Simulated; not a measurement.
# N, PBE: a self-consistent calculation at fixed positions

Program: an electronic-structure code (development build), plane waves with its own PAW datasets. The system is an isolated atom, molecule or cluster in a periodic box.

## Input

Lengths are in Å, energies in eV and positions fractional. Keys for the starting density, mixing and convergence are left out.

```yaml
crystal:
  lattice:
    - [5.684165, 0.0, 0.0]
    - [0.0, 9.660609, 0.0]
    - [0.0, 0.0, 7.96682]
  atoms:
    - { symbol: "N", position: [0.234674, 0.044899, 0.408437] }
kpoints:
  mp_grid: { grid: [1, 1, 1], shift: [0.0, 0.0, 0.0] }
magnetization:
  spin_polarized: false
scf:
  occupations: { method: fermi_dirac }
  lower_state_search: "off"
hamiltonian:
  pseudopotentials: { kind: paw }
  xc: pbe
basis:
  ecutwfc: 420
```

## Result

- Free energy: -376.0123 eV per cell, -376.0123 eV per atom (its zero depends on the PAW datasets)
- Energy extrapolated to zero smearing: -375.8044 eV per cell
- Valence electrons: 5
- k-points at the start of the run: 1
- Spin: not polarised

Electrons near each atom are the smooth valence density's integral over a sphere (radii in Å: N 1.02). The spheres may overlap, only waves up to 11 Å⁻¹ are summed, and the values aren't ionic charges.

| Atom | Electrons |
|---|---|
| N 1 | 3.99 |

Long-wave Fourier components of the smooth valence density, as its integral over the cell times exp(-iG·r), in electrons:

| h k l | d, Å | Re | Im |
|---|---|---|---|
| 0 1 0 | 9.661 | 4.57 | -1.32 |
| 0 0 1 | 7.967 | -3.90 | -2.53 |
| 0 1 1 | 6.146 | -4.23 | -1.28 |
| 0 1 -1 | 6.146 | -2.89 | 3.34 |
| 1 0 0 | 5.684 | 0.42 | -4.32 |
| 1 1 0 | 4.899 | -0.77 | -4.07 |
| 1 -1 0 | 4.899 | 1.53 | -3.85 |
| 0 2 0 | 4.830 | 3.47 | -2.20 |
| 1 0 1 | 4.627 | -2.52 | 3.17 |
| 1 0 -1 | 4.627 | 1.87 | 3.60 |
| 1 1 1 | 4.173 | -1.47 | 3.58 |
| 1 1 -1 | 4.173 | 2.67 | 2.80 |
| 1 -1 1 | 4.173 | -3.16 | 2.24 |
| 1 -1 -1 | 4.173 | 0.76 | 3.80 |

This state isn't known to be the ground state.
